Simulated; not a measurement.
# PrBi2BrO4, a composed functional: a self-consistent calculation at fixed positions

Program: an electronic-structure code (development build), plane waves with its own PAW datasets. The cell is a known structure type with other elements put in, then strained and with its atoms displaced. It was generated, and needn't be a real material.

## Input

Lengths are in Å, energies in eV and positions fractional. Keys for the starting density, mixing and convergence are left out.

```yaml
crystal:
  lattice:
    - [3.961235, 0.058837, 0.09509]
    - [0.058837, 3.928523, -0.0763]
    - [0.225519, -0.180957, 9.385807]
  atoms:
    - { symbol: Pr, position: [0.017454, 0.955774, 0.008968] }
    - { symbol: Bi, position: [0.490101, 0.512211, 0.726735] }
    - { symbol: Bi, position: [0.503078, 0.52269, 0.275701] }
    - { symbol: Br, position: [0.991853, 0.013873, 0.487405] }
    - { symbol: O, position: [0.506089, 0.994491, 0.850127] }
    - { symbol: O, position: [0.992304, 0.498979, 0.853486] }
    - { symbol: O, position: [0.501756, 0.008366, 0.152204] }
    - { symbol: O, position: [0.9954, 0.511927, 0.143076] }
kpoints:
  mp_grid: { grid: [5, 5, 2], shift: [0.0, 0.5, 0.5] }
magnetization:
  spin_polarized: false
scf:
  occupations: { method: fermi_dirac }
  lower_state_search: standard
hamiltonian:
  pseudopotentials: { kind: paw }
  xc: { exchange: r2scan, correlation: pbe }
basis:
  ecutwfc: 500
```

## Result

- Free energy: -36837.9229 eV per cell, -4604.7404 eV per atom (its zero depends on the PAW datasets)
- Energy extrapolated to zero smearing: -36837.7748 eV per cell
- Valence electrons: 74
- k-points at the start of the run: 25
- Spin: not polarised

Electrons near each atom are the smooth valence density's integral over a sphere (radii in Å: Pr 1.40, Bi 1.40, Br 1.40, O 0.95). The spheres may overlap, only waves up to 11 Å⁻¹ are summed, and the values aren't ionic charges.

| Atom | Electrons |
|---|---|
| Pr 1 | 10.48 |
| Bi 2 | 12.61 |
| Bi 3 | 12.59 |
| Br 4 | 6.11 |
| O 5 | 5.70 |
| O 6 | 5.71 |
| O 7 | 5.73 |
| O 8 | 5.74 |

Long-wave Fourier components of the smooth valence density, as its integral over the cell times exp(-iG·r), in electrons:

| h k l | d, Å | Re | Im |
|---|---|---|---|
| 0 0 1 | 9.372 | 15.1 | -1.09 |
| 0 0 2 | 4.686 | -13.4 | 0.13 |
| 1 0 0 | 3.956 | -7.81 | -0.38 |
| 0 1 0 | 3.925 | -7.91 | 4.11 |
| 1 0 1 | 3.711 | 7.04 | -1.16 |
| 0 1 -1 | 3.673 | 4.95 | 3.05 |
| 1 0 -1 | 3.583 | 5.88 | 0.07 |
| 0 1 1 | 3.570 | 6.16 | 1.20 |
| 0 0 3 | 3.124 | -7.43 | -2.00 |
| 1 0 2 | 3.099 | 24.4 | -0.79 |
| 0 1 -2 | 3.070 | 22.9 | -0.11 |
| 1 0 -2 | 2.953 | 23.9 | 0.18 |
| 0 1 2 | 2.952 | 21.8 | -0.62 |
| 1 1 0 | 2.831 | 4.75 | -0.25 |

This state isn't known to be the ground state.
